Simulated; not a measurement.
# CdSnNa2S4, r2SCAN: a self-consistent calculation at fixed positions

Program: an electronic-structure code (development build), plane waves with its own PAW datasets. The cell matches entry 7011307 of the Crystallography Open Database, at 1.014 times its volume per atom.

## Input

Lengths are in Å, energies in eV and positions fractional. Keys for the starting density, mixing and convergence are left out.

```yaml
crystal:
  lattice:
    - [4.662321, 4.73214, 0.0]
    - [4.662321, -4.73214, 0.0]
    - [4.669454, 0.0, -4.697251]
  atoms:
    - { symbol: Cd, position: [0.0054, 0.9946, 0.5] }
    - { symbol: Sn, position: [0.25505, 0.74495, 0.0] }
    - { symbol: Na, position: [0.7966, 0.2034, 0.0] }
    - { symbol: Na, position: [0.5373, 0.4627, 0.5] }
    - { symbol: S, position: [0.6156, 0.8502, 0.9741] }
    - { symbol: S, position: [0.1498, 0.3844, 0.0259] }
    - { symbol: S, position: [0.3335, 0.0803, 0.5618] }
    - { symbol: S, position: [0.9197, 0.6665, 0.4382] }
kpoints:
  mp_grid: { grid: [4, 4, 4], shift: [0.5, 0.5, 0.0] }
magnetization:
  spin_polarized: false
scf:
  occupations: { method: fermi_dirac, width: 0.0106 }
  lower_state_search: "off"
hamiltonian:
  pseudopotentials: { kind: paw }
  xc: r2scan
basis:
  ecutwfc: 500
```

## Result

- Free energy: -20914.7805 eV per cell, -2614.3476 eV per atom (its zero depends on the PAW datasets)
- Energy extrapolated to zero smearing: -20914.7805 eV per cell
- Valence electrons: 76
- k-points at the start of the run: 22
- Spin: not polarised

Electrons near each atom are the smooth valence density's integral over a sphere (radii in Å: Cd 1.40, Sn 1.40, Na 1.40, S 1.32). The spheres may overlap, only waves up to 11 Å⁻¹ are summed, and the values aren't ionic charges.

| Atom | Electrons |
|---|---|
| Cd 1 | 18.76 |
| Sn 2 | 12.38 |
| Na 3 | 8.20 |
| Na 4 | 8.32 |
| S 5 | 5.39 |
| S 6 | 5.39 |
| S 7 | 5.39 |
| S 8 | 5.39 |

Long-wave Fourier components of the smooth valence density, as its integral over the cell times exp(-iG·r), in electrons:

| h k l | d, Å | Re | Im |
|---|---|---|---|
| 0 1 1 | 5.426 | -8.80 | 7.53 |
| 1 0 1 | 5.426 | -8.80 | -7.53 |
| 0 1 0 | 5.421 | 12.5 | 5.04 |
| 1 0 0 | 5.421 | 12.5 | -5.04 |
| 1 -1 0 | 4.732 | 7.03 | 0.28 |
| 0 0 1 | 4.697 | -5.48 | 0.00 |
| 1 1 1 | 4.662 | -5.52 | 0.00 |
| 1 -1 1 | 3.334 | -34.2 | 20.5 |
| 1 -1 -1 | 3.334 | -34.2 | 20.5 |
| 0 2 1 | 3.321 | -35.6 | 3.54 |
| 2 0 1 | 3.321 | -35.6 | -3.54 |
| 1 1 2 | 3.312 | 25.3 | 0.00 |
| 1 1 0 | 3.307 | 25.3 | 0.00 |
| 1 -2 -1 | 2.848 | -11.8 | -0.90 |

This state isn't known to be the ground state.
